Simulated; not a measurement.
# Bi2GeNd, PBE +U: a self-consistent calculation at fixed positions

Program: an electronic-structure code (development build), plane waves with its own PAW datasets. The cell is a known structure type with other elements put in, then strained and with its atoms displaced. It was generated, and needn't be a real material.

## Input

Lengths are in Å, energies in eV and positions fractional. Keys for the starting density, mixing and convergence are left out.

```yaml
crystal:
  lattice:
    - [-0.041441, 3.771187, 3.766207]
    - [3.779817, -0.058264, 3.78303]
    - [3.747714, 3.755908, -0.026162]
  atoms:
    - { symbol: Bi, position: [0.302816, 0.173411, 0.254726] }
    - { symbol: Bi, position: [0.559262, 0.486311, 0.503244] }
    - { symbol: Ge, position: [0.99486, 0.017232, 0.96196] }
    - { symbol: Nd, position: [0.761171, 0.762729, 0.748242] }
kpoints:
  mp_grid: { grid: [4, 4, 4], shift: [0.0, 0.5, 0.5] }
magnetization:
  spin_polarized: true
scf:
  occupations: { method: fermi_dirac }
hamiltonian:
  pseudopotentials: { kind: paw }
  xc: pbe
  hubbard: { projectors: atomic, sites: [{ species: Nd, l: f, u_eff: 4.7 }] }
basis:
  ecutwfc: 420
```

## Result

- Free energy: -36418.6520 eV per cell, -9104.6630 eV per atom (its zero depends on the PAW datasets)
- Energy extrapolated to zero smearing: -36418.5926 eV per cell
- Valence electrons: 58
- k-points at the start of the run: 32
- Spin: collinear
- Total spin moment of the cell: about 3.6 μB

Electrons near each atom are the smooth valence density's integral over a sphere (radii in Å: Bi 1.40, Ge 1.40, Nd 1.40). The spheres may overlap, only waves up to 11 Å⁻¹ are summed, and the values aren't ionic charges. The spin moments are the program's own, from other spheres that don't overlap.

| Atom | Electrons | Spin moment, μB |
|---|---|---|
| Bi 1 | 12.83 | -0.01 |
| Bi 2 | 12.97 | 0.01 |
| Ge 3 | 12.74 | 0.05 |
| Nd 4 | 11.57 | 3.33 |

Eigenvalues of the Hubbard occupation matrices (spin up; spin down):

- Nd 4 4f: 0.01 0.01 0.01 0.32 1.00 1.00 1.00; 0.00 0.00 0.01 0.01 0.01 0.01 0.01

Long-wave Fourier components of the smooth valence density, as its integral over the cell times exp(-iG·r), in electrons:

| h k l | d, Å | Re | Im |
|---|---|---|---|
| 0 1 0 | 4.415 | 6.41 | -2.36 |
| 1 0 0 | 4.389 | -1.44 | 3.51 |
| 0 0 1 | 4.366 | -0.02 | 1.58 |
| 1 1 1 | 4.326 | -1.49 | 6.51 |
| 1 0 1 | 3.792 | 2.08 | 3.10 |
| 1 1 0 | 3.788 | 2.35 | -3.79 |
| 0 1 1 | 3.784 | 3.46 | -1.59 |
| 1 -1 0 | 2.705 | 25.8 | -6.84 |
| 0 1 -1 | 2.695 | 27.1 | 0.54 |
| 1 0 -1 | 2.680 | 27.6 | -6.74 |
| 1 2 1 | 2.673 | 26.7 | 1.65 |
| 2 1 1 | 2.665 | 26.3 | -5.15 |
| 1 1 2 | 2.653 | 26.9 | 1.23 |
| 1 -1 1 | 2.305 | -1.67 | 6.28 |

This state isn't known to be the ground state. An open f shell has many self-consistent states, and a run often ends in a higher one.
